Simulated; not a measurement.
# Nb4Pd12, r2SCAN: a self-consistent calculation at fixed positions

Program: an electronic-structure code (development build), plane waves with its own PAW datasets. The cell is a slab in vacuum. It was generated, and needn't be a real material.

## Input

Lengths are in Å, energies in eV and positions fractional. Keys for the starting density, mixing and convergence are left out.

```yaml
crystal:
  lattice:
    - [3.796085, 0.0, 0.0]
    - [1.85044, 6.997343, 0.0]
    - [0.0, 0.0, 24.98863558]
  atoms:
    - { symbol: Nb, position: [0.963196, 0.056405, 0.34015463] }
    - { symbol: Nb, position: [0.743528, 0.512764, 0.42253314] }
    - { symbol: Nb, position: [0.515996, 0.96563, 0.51190192] }
    - { symbol: Nb, position: [0.291969, 0.410575, 0.59386146] }
    - { symbol: Pd, position: [0.168712, 0.672708, 0.36182748] }
    - { symbol: Pd, position: [0.945548, 0.124432, 0.44840143] }
    - { symbol: Pd, position: [0.705287, 0.569118, 0.53139779] }
    - { symbol: Pd, position: [0.478228, 0.014985, 0.61796254] }
    - { symbol: Pd, position: [0.543274, 0.894055, 0.4050727] }
    - { symbol: Pd, position: [0.325244, 0.353374, 0.49137913] }
    - { symbol: Pd, position: [0.100328, 0.80329, 0.57315394] }
    - { symbol: Pd, position: [0.854144, 0.250191, 0.65984537] }
    - { symbol: Pd, position: [0.372815, 0.281756, 0.38395966] }
    - { symbol: Pd, position: [0.143974, 0.726131, 0.4674571] }
    - { symbol: Pd, position: [0.871089, 0.186296, 0.55414357] }
    - { symbol: Pd, position: [0.676991, 0.637811, 0.64005154] }
kpoints:
  mp_grid: { grid: [5, 3, 1], shift: [0.0, 0.0, 0.0] }
magnetization:
  spin_polarized: false
scf:
  occupations: { method: fermi_dirac, width: 0.0546 }
  lower_state_search: "off"
hamiltonian:
  pseudopotentials: { kind: paw }
  xc: r2scan
efield:
  axis: 3
  dipole_correction: true
basis:
  ecutwfc: 500
```

## Result

- Free energy: -102081.4610 eV per cell, -6380.0913 eV per atom (its zero depends on the PAW datasets)
- Energy extrapolated to zero smearing: -102081.4151 eV per cell
- Valence electrons: 268
- k-points at the start of the run: 8
- Spin: not polarised

Electrons near each atom are the smooth valence density's integral over a sphere (radii in Å: Nb 1.40, Pd 1.40). The spheres may overlap, only waves up to 11 Å⁻¹ are summed, and the values aren't ionic charges.

| Atom | Electrons |
|---|---|
| Nb 1 | 11.10 |
| Nb 2 | 11.38 |
| Nb 3 | 11.41 |
| Nb 4 | 11.35 |
| Pd 5 | 17.39 |
| Pd 6 | 17.65 |
| Pd 7 | 17.70 |
| Pd 8 | 17.44 |
| Pd 9 | 17.62 |
| Pd 10 | 17.74 |
| Pd 11 | 17.59 |
| Pd 12 | 17.27 |
| Pd 13 | 17.55 |
| Pd 14 | 17.70 |
| Pd 15 | 17.75 |
| Pd 16 | 17.30 |

Long-wave Fourier components of the smooth valence density, as its integral over the cell times exp(-iG·r), in electrons:

| h k l | d, Å | Re | Im |
|---|---|---|---|
| 0 0 1 | 24.989 | -218 | 3.70 |
| 0 0 2 | 12.494 | 103 | -3.57 |
| 0 0 3 | 8.329 | 4.99 | -0.32 |
| 0 1 0 | 6.997 | 4.46 | -4.46 |
| 0 1 1 | 6.738 | 5.00 | -3.65 |
| 0 1 -1 | 6.738 | -9.66 | 7.12 |
| 0 0 4 | 6.247 | -50.9 | 3.74 |
| 0 1 2 | 6.105 | -9.11 | 7.72 |
| 0 1 -2 | 6.105 | 4.24 | -2.17 |
| 0 1 3 | 5.358 | 5.35 | -2.31 |
| 0 1 -3 | 5.358 | 8.24 | -2.87 |
| 0 0 5 | 4.998 | 33.9 | -2.42 |
| 0 1 4 | 4.660 | -0.98 | -6.97 |
| 0 1 -4 | 4.660 | -18.0 | -0.02 |

This state isn't known to be the ground state.
